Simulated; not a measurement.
# Pu2, PBE: a self-consistent calculation at fixed positions

Program: an electronic-structure code (development build), plane waves with its own PAW datasets. The cell matches entry 9008588 of the Crystallography Open Database, at 1.049 times its volume per atom.

## Input

Lengths are in Å, energies in eV and positions fractional. Keys for the starting density, mixing and convergence are left out.

```yaml
crystal:
  lattice:
    - [0.0, 2.93063775, 5.16298687]
    - [1.60483434, 0.0, 5.16298687]
    - [1.60483434, 2.93063775, 0.0]
  atoms:
    - { symbol: Pu, position: [0.0, 0.0, 0.0] }
    - { symbol: Pu, position: [0.25, 0.25, 0.25] }
kpoints:
  mp_grid: { grid: [7, 7, 7], shift: [0.5, 0.5, 0.0] }
magnetization:
  spin_polarized: true
scf:
  occupations: { method: cold, width: 0.0225 }
hamiltonian:
  pseudopotentials: { kind: paw }
  xc: pbe
basis:
  ecutwfc: 420
```

## Result

- Free energy: -30143.1763 eV per cell, -15071.5882 eV per atom (its zero depends on the PAW datasets)
- Energy extrapolated to zero smearing: -30143.1761 eV per cell
- Valence electrons: 32
- k-points at the start of the run: 172 (the crystal's symmetry wasn't imposed)
- Spin: collinear
- Total spin moment of the cell: about 0.0 μB

Electrons near each atom are the smooth valence density's integral over a sphere (radii in Å: Pu 1.40). The spheres may overlap, only waves up to 11 Å⁻¹ are summed, and the values aren't ionic charges. The spin moments are the program's own, from other spheres that don't overlap.

| Atom | Electrons | Spin moment, μB |
|---|---|---|
| Pu 1 | 13.56 | -4.73 |
| Pu 2 | 13.56 | 4.73 |

Long-wave Fourier components of the smooth valence density, as the integral over the cell of the density times exp(-iG·r), in electrons:

| h k l | d, Å | Re | Im |
|---|---|---|---|
| 1 0 0 | 2.716 | 6.44 | -6.44 |
| 0 0 1 | 2.716 | 6.44 | -6.44 |
| 0 1 0 | 2.716 | 6.44 | -6.44 |
| 1 1 1 | 2.716 | 6.44 | 6.44 |
| 2 2 0 | 2.582 | 11.7 | 0.00 |
| 2 1 1 | 2.549 | 11.6 | 0.00 |
| 0 1 -1 | 2.549 | 11.6 | 0.00 |
| 2 1 0 | 2.179 | 4.25 | 4.25 |
| 1 1 -1 | 2.179 | 4.25 | -4.25 |
| 1 2 0 | 2.179 | 4.25 | 4.25 |
| 2 2 1 | 2.179 | 4.25 | -4.25 |
| 3 2 0 | 1.665 | 1.92 | -1.92 |
| 2 2 -1 | 1.665 | 1.92 | 1.92 |
| 2 3 0 | 1.665 | 1.92 | -1.92 |

This state isn't known to be the ground state. An open f shell has many self-consistent states, and a run often ends in a higher one.
